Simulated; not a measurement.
# O4Ga2Te2, revPBE: a self-consistent calculation at fixed positions

Program: an electronic-structure code (development build), plane waves with its own PAW datasets. The cell is a known structure type with other elements put in, then strained and with its atoms displaced. It was generated, and needn't be a real material.

## Input

Lengths are in Å, energies in eV and positions fractional. Keys for the starting density, mixing and convergence are left out.

```yaml
crystal:
  lattice:
    - [3.327595, -3.7e-05, 1.4e-05]
    - [-1.663829, 2.881773, -3.7e-05]
    - [5.9e-05, -0.000141, 13.652575]
  atoms:
    - { symbol: O, position: [0.318757, 0.686674, 0.074272] }
    - { symbol: O, position: [0.58225, 0.368521, 0.587709] }
    - { symbol: O, position: [0.251509, 0.673818, 0.425091] }
    - { symbol: O, position: [0.586392, 0.255721, 0.904655] }
    - { symbol: Ga, position: [0.982887, 0.992764, 0.002227] }
    - { symbol: Ga, position: [0.952625, 0.007213, 0.494603] }
    - { symbol: Te, position: [0.302262, 0.734619, 0.266598] }
    - { symbol: Te, position: [0.661691, 0.372749, 0.744696] }
kpoints:
  mp_grid: { grid: [6, 6, 2], shift: [0.0, 0.0, 0.5] }
magnetization:
  spin_polarized: false
scf:
  occupations: { method: methfessel_paxton, width: 0.0122 }
  lower_state_search: "off"
hamiltonian:
  pseudopotentials: { kind: paw }
  xc: revpbe
basis:
  ecutwfc: 420
```

## Result

- Free energy: -23818.6811 eV per cell, -2977.3351 eV per atom (its zero depends on the PAW datasets)
- Energy extrapolated to zero smearing: -23818.6811 eV per cell
- Valence electrons: 82
- k-points at the start of the run: 36
- Spin: not polarised

Electrons near each atom are the smooth valence density's integral over a sphere (radii in Å: O 0.95, Ga 1.40, Te 1.40). The spheres may overlap, only waves up to 11 Å⁻¹ are summed, and the values aren't ionic charges.

| Atom | Electrons |
|---|---|
| O 1 | 5.54 |
| O 2 | 5.56 |
| O 3 | 5.62 |
| O 4 | 5.53 |
| Ga 5 | 11.77 |
| Ga 6 | 11.86 |
| Te 7 | 13.94 |
| Te 8 | 13.93 |

Long-wave Fourier components of the smooth valence density, as its integral over the cell times exp(-iG·r), in electrons:

| h k l | d, Å | Re | Im |
|---|---|---|---|
| 0 0 1 | 13.653 | -2.23 | 0.56 |
| 0 0 2 | 6.826 | 7.08 | 2.67 |
| 0 0 3 | 4.551 | 4.34 | -1.90 |
| 0 0 4 | 3.413 | 29.7 | -2.75 |
| 1 -1 0 | 2.882 | -1.14 | -4.22 |
| 0 1 0 | 2.882 | 3.68 | 2.81 |
| 1 0 0 | 2.882 | 0.19 | -1.24 |
| 1 -1 1 | 2.820 | 18.3 | 6.76 |
| 1 -1 -1 | 2.820 | -19.1 | -8.70 |
| 0 1 -1 | 2.820 | -19.5 | 5.01 |
| 1 0 -1 | 2.820 | 20.9 | 4.71 |
| 1 0 1 | 2.820 | -22.2 | -6.06 |
| 0 1 1 | 2.820 | 25.3 | -6.20 |
| 0 0 5 | 2.731 | -6.00 | -4.80 |

This state isn't known to be the ground state.
